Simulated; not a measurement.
# HfRu, PBE: a self-consistent calculation at fixed positions

Program: an electronic-structure code (development build), plane waves with its own PAW datasets. The cell is a known structure type with other elements put in, then strained and with its atoms displaced. It was generated, and needn't be a real material.

## Input

Lengths are in Å, energies in eV and positions fractional. Keys for the starting density, mixing and convergence are left out.

```yaml
crystal:
  lattice:
    - [3.264362, -0.028956, -0.003436]
    - [-0.028956, 3.179528, 0.051889]
    - [-0.003436, 0.051889, 3.287671]
  atoms:
    - { symbol: Hf, position: [0.519417, 0.517926, 0.491856] }
    - { symbol: Ru, position: [0.007105, 0.992315, 0.01096] }
kpoints:
  mp_grid: { grid: [6, 6, 6], shift: [0.0, 0.5, 0.5] }
magnetization:
  spin_polarized: false
scf:
  occupations: { method: fermi_dirac }
  lower_state_search: "off"
hamiltonian:
  pseudopotentials: { kind: paw }
  xc: pbe
basis:
  ecutwfc: 420
```

## Result

- Free energy: -21601.5337 eV per cell, -10800.7668 eV per atom (its zero depends on the PAW datasets)
- Energy extrapolated to zero smearing: -21601.5262 eV per cell
- Valence electrons: 42
- k-points at the start of the run: 108
- Spin: not polarised

Electrons near each atom are the smooth valence density's integral over a sphere (radii in Å: Hf 1.40, Ru 1.40). The spheres may overlap, only waves up to 11 Å⁻¹ are summed, and the values aren't ionic charges.

| Atom | Electrons |
|---|---|
| Hf 1 | 24.15 |
| Ru 2 | 15.28 |

Long-wave Fourier components of the smooth valence density, as its integral over the cell times exp(-iG·r), in electrons:

| h k l | d, Å | Re | Im |
|---|---|---|---|
| 0 0 1 | 3.286 | -7.93 | -1.68 |
| 1 0 0 | 3.264 | -7.78 | 1.77 |
| 0 1 0 | 3.178 | -7.77 | 2.54 |
| 0 1 1 | 2.322 | 21.4 | -1.02 |
| 1 0 -1 | 2.318 | 21.1 | -2.26 |
| 1 0 1 | 2.314 | 21.2 | -1.81 |
| 1 -1 0 | 2.298 | 21.1 | -0.79 |
| 1 1 0 | 2.257 | 20.3 | -3.17 |
| 0 1 -1 | 2.249 | 20.4 | -1.43 |
| 1 -1 -1 | 1.905 | -6.19 | 0.57 |
| 1 1 1 | 1.879 | -5.97 | 1.72 |
| 1 -1 1 | 1.862 | -6.16 | -1.27 |
| 1 1 -1 | 1.842 | -5.62 | 3.43 |
| 0 0 2 | 1.643 | 13.0 | 0.41 |

This state isn't known to be the ground state.
